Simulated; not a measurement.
# N4Al8C3, PBE: a self-consistent calculation at fixed positions

Program: an electronic-structure code (development build), plane waves with its own PAW datasets. The cell matches entry 1536212 of the Crystallography Open Database, at 1.028 times its volume per atom.

## Input

Lengths are in Å, energies in eV and positions fractional. Keys for the starting density, mixing and convergence are left out.

```yaml
crystal:
  lattice:
    - [3.240524, 0.0, 0.0]
    - [-1.620262, 2.806379, 0.0]
    - [0.0, -1.870916, 18.525444]
  atoms:
    - { symbol: "N", position: [0.0992, 0.1984, 0.2976] }
    - { symbol: "N", position: [0.9008, 0.8016, 0.7024] }
    - { symbol: Al, position: [0.1502, 0.3004, 0.4506] }
    - { symbol: Al, position: [0.8498, 0.6996, 0.5494] }
    - { symbol: "N", position: [0.7212, 0.4424, 0.1636] }
    - { symbol: "N", position: [0.2788, 0.5576, 0.8364] }
    - { symbol: Al, position: [0.776, 0.552, 0.328] }
    - { symbol: Al, position: [0.224, 0.448, 0.672] }
    - { symbol: C, position: [0.8117, 0.6234, 0.4351] }
    - { symbol: C, position: [0.1883, 0.3766, 0.5649] }
    - { symbol: Al, position: [0.6851, 0.3702, 0.0553] }
    - { symbol: Al, position: [0.3149, 0.6298, 0.9447] }
    - { symbol: Al, position: [0.0634, 0.1268, 0.1902] }
    - { symbol: Al, position: [0.9366, 0.8732, 0.8098] }
    - { symbol: C, position: [0.0, 0.0, 0.0] }
kpoints:
  mp_grid: { grid: [6, 6, 1], shift: [0.0, 0.0, 0.5] }
magnetization:
  spin_polarized: false
scf:
  occupations: { method: fermi_dirac }
  lower_state_search: "off"
hamiltonian:
  pseudopotentials: { kind: paw }
  xc: pbe
basis:
  ecutwfc: 420
```

## Result

- Free energy: -6598.1271 eV per cell, -439.8751 eV per atom (its zero depends on the PAW datasets)
- Energy extrapolated to zero smearing: -6598.0848 eV per cell
- Valence electrons: 56
- k-points at the start of the run: 13
- Spin: not polarised

Electrons near each atom are the smooth valence density's integral over a sphere (radii in Å: N 1.02, Al 1.40, C 1.06). The spheres may overlap, only waves up to 11 Å⁻¹ are summed, and the values aren't ionic charges.

| Atom | Electrons |
|---|---|
| N 1 | 5.05 |
| N 2 | 5.05 |
| Al 3 | 3.42 |
| Al 4 | 3.42 |
| N 5 | 5.04 |
| N 6 | 5.04 |
| Al 7 | 3.02 |
| Al 8 | 3.02 |
| C 9 | 4.22 |
| C 10 | 4.22 |
| Al 11 | 2.60 |
| Al 12 | 2.60 |
| Al 13 | 3.03 |
| Al 14 | 3.03 |
| C 15 | 3.92 |

Long-wave Fourier components of the smooth valence density, as its integral over the cell times exp(-iG·r), in electrons:

| h k l | d, Å | Re | Im |
|---|---|---|---|
| 0 0 1 | 18.525 | -1.88 | 0.00 |
| 0 0 2 | 9.263 | -1.87 | 0.00 |
| 0 0 3 | 6.175 | -0.84 | 0.00 |
| 0 0 4 | 4.631 | 1.84 | 0.00 |
| 0 0 5 | 3.705 | 1.34 | 0.00 |
| 0 0 6 | 3.088 | 8.04 | 0.00 |
| 1 0 0 | 2.803 | 9.33 | 0.00 |
| 0 1 -1 | 2.803 | 9.33 | 0.00 |
| 1 -1 0 | 2.803 | 9.33 | 0.00 |
| 1 0 -1 | 2.792 | -6.14 | 0.00 |
| 0 1 0 | 2.792 | -6.13 | 0.00 |
| 1 -1 1 | 2.792 | -6.14 | 0.00 |
| 1 0 1 | 2.751 | 1.91 | 0.00 |
| 0 1 -2 | 2.751 | 1.91 | 0.00 |

This state isn't known to be the ground state.
